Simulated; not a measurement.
# GaSb, r2SCAN: a self-consistent calculation at fixed positions

Program: an electronic-structure code (development build), plane waves with its own PAW datasets. The cell is a known structure type with other elements put in, at an estimated volume, with no exact symmetry. It was generated, and needn't be a real material.

## Input

Lengths are in Å, energies in eV and positions fractional. Keys for the starting density, mixing and convergence are left out.

```yaml
crystal:
  lattice:
    - [-0.10734457, 3.16007423, 3.01614491]
    - [2.95939043, -0.01091263, 2.91971297]
    - [2.98834655, 3.09259841, -0.03986875]
  atoms:
    - { symbol: Ga, position: [0.008762, 0.042533, 0.91375] }
    - { symbol: Sb, position: [0.241141, 0.242361, 0.210512] }
kpoints:
  mp_grid: { grid: [5, 5, 5], shift: [0.5, 0.0, 0.0] }
magnetization:
  spin_polarized: false
scf:
  occupations: { method: fermi_dirac }
  lower_state_search: "off"
hamiltonian:
  pseudopotentials: { kind: paw }
  xc: r2scan
basis:
  ecutwfc: 500
```

## Result

- Free energy: -10289.5998 eV per cell, -5144.7999 eV per atom (its zero depends on the PAW datasets)
- Energy extrapolated to zero smearing: -10289.5979 eV per cell
- Valence electrons: 28
- k-points at the start of the run: 63
- Spin: not polarised

Electrons near each atom are the smooth valence density's integral over a sphere (radii in Å: Ga 1.40, Sb 1.40). The spheres may overlap, only waves up to 11 Å⁻¹ are summed, and the values aren't ionic charges.

| Atom | Electrons |
|---|---|
| Ga 1 | 12.12 |
| Sb 2 | 13.24 |

Long-wave Fourier components of the smooth valence density, as its integral over the cell times exp(-iG·r), in electrons:

| h k l | d, Å | Re | Im |
|---|---|---|---|
| 1 0 0 | 3.624 | 10.5 | -10.8 |
| 0 0 1 | 3.521 | 10.9 | -4.69 |
| 0 1 0 | 3.471 | 9.88 | -12.5 |
| 1 1 1 | 3.455 | 6.11 | 11.5 |
| 1 0 1 | 3.131 | -0.59 | 1.57 |
| 0 1 1 | 3.025 | 0.21 | -0.14 |
| 1 1 0 | 2.985 | -0.22 | -3.77 |
| 1 -1 0 | 2.203 | 13.9 | 1.62 |
| 2 1 1 | 2.180 | 13.2 | 3.75 |
| 1 0 -1 | 2.174 | 12.4 | -5.40 |
| 1 1 2 | 2.149 | 10.5 | 8.59 |
| 0 1 -1 | 2.142 | 11.2 | -6.55 |
| 1 2 1 | 2.078 | 12.7 | 2.02 |
| 2 0 1 | 1.905 | 4.11 | 7.89 |

This state isn't known to be the ground state.
